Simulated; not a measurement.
# BrSiO4Bi2, r2SCAN: a self-consistent calculation at fixed positions

Program: an electronic-structure code (development build), plane waves with its own PAW datasets. The cell is a known structure type with other elements put in, at an estimated volume. It was generated, and needn't be a real material.

## Input

Lengths are in Å, energies in eV and positions fractional. Keys for the starting density, mixing and convergence are left out.

```yaml
crystal:
  lattice:
    - [3.722175, 0.0, 0.0]
    - [0.0, 3.722175, 0.0]
    - [0.0, 0.0, 8.799268]
  atoms:
    - { symbol: Br, position: [0.0, 0.0, 0.5] }
    - { symbol: Si, position: [0.0, 0.0, 0.0] }
    - { symbol: O, position: [0.5, 0.0, 0.85] }
    - { symbol: O, position: [0.0, 0.5, 0.85] }
    - { symbol: O, position: [0.5, 0.0, 0.15] }
    - { symbol: O, position: [0.0, 0.5, 0.15] }
    - { symbol: Bi, position: [0.5, 0.5, 0.728] }
    - { symbol: Bi, position: [0.5, 0.5, 0.272] }
kpoints:
  mp_grid: { grid: [5, 5, 2], shift: [0.0, 0.0, 0.0] }
magnetization:
  spin_polarized: false
scf:
  occupations: { method: gaussian, width: 0.0852 }
  lower_state_search: "off"
hamiltonian:
  pseudopotentials: { kind: paw }
  xc: r2scan
basis:
  ecutwfc: 500
```

## Result

- Free energy: -30525.6374 eV per cell, -3815.7047 eV per atom (its zero depends on the PAW datasets)
- Energy extrapolated to zero smearing: -30525.6348 eV per cell
- Valence electrons: 65
- k-points at the start of the run: 12
- Spin: not polarised

Electrons near each atom are the smooth valence density's integral over a sphere (radii in Å: Br 1.40, Si 1.40, O 0.95, Bi 1.40). The spheres may overlap, only waves up to 11 Å⁻¹ are summed, and the values aren't ionic charges.

| Atom | Electrons |
|---|---|
| Br 1 | 6.17 |
| Si 2 | 2.84 |
| O 3 | 5.73 |
| O 4 | 5.73 |
| O 5 | 5.73 |
| O 6 | 5.73 |
| Bi 7 | 12.91 |
| Bi 8 | 12.91 |

Long-wave Fourier components of the smooth valence density, as its integral over the cell times exp(-iG·r), in electrons:

| h k l | d, Å | Re | Im |
|---|---|---|---|
| 0 0 1 | 8.799 | 6.93 | 0.00 |
| 0 0 2 | 4.400 | -20.2 | 0.00 |
| 0 1 0 | 3.722 | -13.5 | 0.00 |
| 1 0 0 | 3.722 | -13.5 | 0.00 |
| 0 1 1 | 3.428 | 0.29 | 0.00 |
| 0 1 -1 | 3.428 | 0.29 | 0.00 |
| 1 0 1 | 3.428 | 0.29 | 0.00 |
| 1 0 -1 | 3.428 | 0.29 | 0.00 |
| 0 0 3 | 2.933 | -12.5 | 0.00 |
| 0 1 2 | 2.842 | 17.6 | 0.00 |
| 0 1 -2 | 2.842 | 17.6 | 0.00 |
| 1 0 2 | 2.842 | 17.6 | 0.00 |
| 1 0 -2 | 2.842 | 17.6 | 0.00 |
| 1 1 0 | 2.632 | -0.14 | 0.00 |

This state isn't known to be the ground state.
